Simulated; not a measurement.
# Ga2Cs2S4Se, PBE with spin-orbit coupling: a self-consistent calculation at fixed positions

Program: an electronic-structure code (development build), plane waves with its own PAW datasets. The cell is a crystal's, with a point defect. It was generated, and needn't be a real material.

## Input

Lengths are in Å, energies in eV and positions fractional. Keys for the starting density, mixing and convergence are left out.

```yaml
crystal:
  lattice:
    - [3.881239, 6.476928, -0.010231]
    - [3.977196, -6.53527, -0.006968]
    - [2.453557, -0.016671, -5.767]
  atoms:
    - { symbol: Ga, position: [0.987993, 0.991533, 0.784907] }
    - { symbol: Ga, position: [0.012782, 0.003819, 0.249395] }
    - { symbol: Cs, position: [0.345762, 0.633113, 0.762428] }
    - { symbol: Cs, position: [0.647683, 0.375528, 0.255701] }
    - { symbol: S, position: [0.288177, 0.083537, 0.917247] }
    - { symbol: S, position: [0.907802, 0.727435, 0.589124] }
    - { symbol: S, position: [0.727975, 0.907766, 0.09289] }
    - { symbol: S, position: [0.076493, 0.267133, 0.401096] }
    - { symbol: Se, position: [0.757671, 0.172146, 0.857232] }
kpoints:
  mp_grid: { grid: [3, 3, 3], shift: [0.0, 0.5, 0.5] }
magnetization:
  noncollinear: true
  spin_orbit: true
scf:
  occupations: { method: gaussian, width: 0.2424 }
hamiltonian:
  pseudopotentials: { kind: paw_fr }
  xc: pbe
basis:
  ecutwfc: 420
```

## Result

- Free energy: -27999.9182 eV per cell, -3111.1020 eV per atom (its zero depends on the PAW datasets)
- Energy extrapolated to zero smearing: -27999.9182 eV per cell
- Valence electrons: 84
- k-points at the start of the run: 14
- Spin: spinor wavefunctions, with every site's spin moment under 0.01 μB

Electrons near each atom are the smooth valence density's integral over a sphere (radii in Å: Ga 1.40, Cs 1.40, S 1.32, Se 1.40). The spheres may overlap, only waves up to 11 Å⁻¹ are summed, and the values aren't ionic charges.

| Atom | Electrons |
|---|---|
| Ga 1 | 12.14 |
| Ga 2 | 12.19 |
| Cs 3 | 6.67 |
| Cs 4 | 6.68 |
| S 5 | 5.25 |
| S 6 | 5.26 |
| S 7 | 5.58 |
| S 8 | 5.27 |
| Se 9 | 15.17 |

Long-wave Fourier components of the smooth valence density, as its integral over the cell times exp(-iG·r), in electrons:

| h k l | d, Å | Re | Im |
|---|---|---|---|
| 1 -1 0 | 6.506 | 16.0 | 6.73 |
| 0 1 0 | 6.353 | 28.2 | -12.2 |
| 1 0 0 | 6.279 | 23.0 | 14.6 |
| 0 0 1 | 5.762 | 11.8 | 10.4 |
| 0 1 1 | 5.270 | 11.6 | -2.24 |
| 1 0 1 | 5.230 | -6.36 | 7.60 |
| 1 -1 1 | 4.314 | -12.8 | -5.43 |
| 1 -1 -1 | 4.312 | 2.64 | 14.2 |
| 1 1 1 | 3.808 | 0.86 | 12.0 |
| 1 -2 0 | 3.741 | 15.2 | -7.24 |
| 2 -1 0 | 3.696 | 19.3 | -8.73 |
| 0 1 -1 | 3.681 | 11.9 | -10.8 |
| 1 0 -1 | 3.666 | -1.08 | 6.96 |
| 1 1 0 | 3.612 | 29.9 | 5.10 |

This state isn't known to be the ground state.
